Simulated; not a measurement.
# F6GaK2, a composed functional: a self-consistent calculation at fixed positions

Program: an electronic-structure code (development build), plane waves with its own PAW datasets. The cell is a known structure type with other elements put in, then strained and with its atoms displaced. It was generated, and needn't be a real material.

## Input

Lengths are in Å, energies in eV and positions fractional. Keys for the starting density, mixing and convergence are left out.

```yaml
crystal:
  lattice:
    - [-0.081857, 4.165499, 4.225838]
    - [4.08945, 0.043024, 4.100957]
    - [4.242962, 4.194129, -0.110487]
  atoms:
    - { symbol: F, position: [0.781686, 0.250466, 0.181836] }
    - { symbol: F, position: [0.219381, 0.796307, 0.244944] }
    - { symbol: F, position: [0.175025, 0.826795, 0.822927] }
    - { symbol: F, position: [0.774354, 0.248522, 0.770102] }
    - { symbol: F, position: [0.193914, 0.213225, 0.768127] }
    - { symbol: F, position: [0.756386, 0.800782, 0.22183] }
    - { symbol: Ga, position: [0.993013, 0.997934, 0.018307] }
    - { symbol: K, position: [0.211204, 0.249293, 0.271283] }
    - { symbol: K, position: [0.732286, 0.733638, 0.754672] }
kpoints:
  mp_grid: { grid: [2, 2, 2], shift: [0, 0, 0] }
magnetization:
  spin_polarized: false
scf:
  occupations: { method: cold, width: 0.0236 }
hamiltonian:
  pseudopotentials: { kind: paw }
  xc:
    exchange: pbe
    correlation: pbe
    exx: { coeff: 0.177, omega: 0.119 }
basis:
  ecutwfc: 420
```

## Result

The hybrid ran on the mesh above. Its free energy and density were then corrected to a 4×4×4 mesh, by adding the change that a PBE run showed between the two meshes.

- Free energy: -11711.6404 eV per cell, -1301.2934 eV per atom (its zero depends on the PAW datasets)
- Valence electrons: 73
- k-points at the start of the run: 8
- Spin: not polarised

Electrons near each atom are the smooth valence density's integral over a sphere (radii in Å: F 0.96, Ga 1.40, K 1.40). The spheres may overlap, only waves up to 11 Å⁻¹ are summed, and the values aren't ionic charges.

| Atom | Electrons |
|---|---|
| F 1 | 6.75 |
| F 2 | 6.71 |
| F 3 | 6.92 |
| F 4 | 6.66 |
| F 5 | 6.71 |
| F 6 | 6.71 |
| Ga 7 | 15.38 |
| K 8 | 7.81 |
| K 9 | 7.82 |

Long-wave Fourier components of the smooth valence density, as its integral over the cell times exp(-iG·r), in electrons:

| h k l | d, Å | Re | Im |
|---|---|---|---|
| 0 0 1 | 4.954 | 18.4 | -1.34 |
| 1 0 0 | 4.909 | 20.6 | 1.69 |
| 1 1 1 | 4.785 | 20.8 | -0.73 |
| 0 1 0 | 4.720 | 18.3 | -1.00 |
| 1 1 0 | 4.214 | 11.6 | -6.46 |
| 0 1 1 | 4.202 | 12.8 | -0.73 |
| 1 0 1 | 4.158 | 10.0 | 2.22 |
| 1 0 -1 | 3.062 | 11.7 | 2.31 |
| 1 1 2 | 2.981 | 11.2 | 4.39 |
| 2 1 1 | 2.966 | 9.83 | 2.01 |
| 0 1 -1 | 2.953 | 8.64 | 1.85 |
| 1 -1 0 | 2.930 | 10.5 | -1.40 |
| 1 2 1 | 2.896 | 11.3 | 0.63 |
| 0 1 2 | 2.583 | 0.84 | 0.46 |

This state isn't known to be the ground state.
